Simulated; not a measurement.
# Br6Ti2, r2SCAN: a self-consistent calculation at fixed positions

Program: an electronic-structure code (development build), plane waves with its own PAW datasets. The cell is disordered. It was generated, and needn't be a real material.

## Input

Lengths are in Å, energies in eV and positions fractional. Keys for the starting density, mixing and convergence are left out.

```yaml
crystal:
  lattice:
    - [6.278453, 0.622056, -0.388275]
    - [0.651581, 6.391158, 0.529438]
    - [0.200342, 1.186515, 5.913764]
  atoms:
    - { symbol: Br, position: [0.122589, 0.531589, 0.806368] }
    - { symbol: Br, position: [0.166905, 0.991274, 0.665143] }
    - { symbol: Br, position: [0.48485, 0.16991, 0.975013] }
    - { symbol: Br, position: [0.792755, 0.338529, 0.642812] }
    - { symbol: Br, position: [0.501119, 0.659291, 0.276131] }
    - { symbol: Br, position: [0.970221, 0.210747, 0.192654] }
    - { symbol: Ti, position: [0.996956, 0.690445, 0.254485] }
    - { symbol: Ti, position: [0.675218, 0.871882, 0.651161] }
kpoints:
  mp_grid: { grid: [3, 3, 3], shift: [0.0, 0.0, 0.5] }
magnetization:
  spin_polarized: false
scf:
  occupations: { method: gaussian, width: 0.0134 }
  lower_state_search: "off"
hamiltonian:
  pseudopotentials: { kind: paw }
  xc: r2scan
basis:
  ecutwfc: 500
```

## Result

- Free energy: -21763.2145 eV per cell, -2720.4018 eV per atom (its zero depends on the PAW datasets)
- Energy extrapolated to zero smearing: -21763.2140 eV per cell
- Valence electrons: 66
- k-points at the start of the run: 14
- Spin: not polarised

Electrons near each atom are the smooth valence density's integral over a sphere (radii in Å: Br 1.40, Ti 1.40). The spheres may overlap, only waves up to 11 Å⁻¹ are summed, and the values aren't ionic charges.

| Atom | Electrons |
|---|---|
| Br 1 | 5.99 |
| Br 2 | 6.01 |
| Br 3 | 5.99 |
| Br 4 | 6.01 |
| Br 5 | 5.99 |
| Br 6 | 6.01 |
| Ti 7 | 10.16 |
| Ti 8 | 10.14 |

Long-wave Fourier components of the smooth valence density, as its integral over the cell times exp(-iG·r), in electrons:

| h k l | d, Å | Re | Im |
|---|---|---|---|
| 1 0 0 | 6.189 | 8.16 | 6.37 |
| 0 1 0 | 6.061 | 1.58 | 7.50 |
| 0 0 1 | 5.783 | -3.84 | 2.58 |
| 0 1 1 | 4.950 | 2.73 | 0.00 |
| 1 1 0 | 4.851 | -7.19 | 2.86 |
| 1 0 -1 | 4.371 | 1.33 | -0.15 |
| 1 0 1 | 4.094 | -3.23 | -12.8 |
| 1 1 1 | 4.091 | -0.89 | 0.36 |
| 1 -1 0 | 3.948 | -4.96 | 1.03 |
| 0 1 -1 | 3.691 | -7.24 | -14.0 |
| 1 -1 -1 | 3.674 | 1.41 | -1.69 |
| 1 1 -1 | 3.429 | -1.14 | 9.82 |
| 2 0 0 | 3.095 | 7.72 | -7.84 |
| 0 2 1 | 3.069 | -17.3 | 3.71 |

This state isn't known to be the ground state.
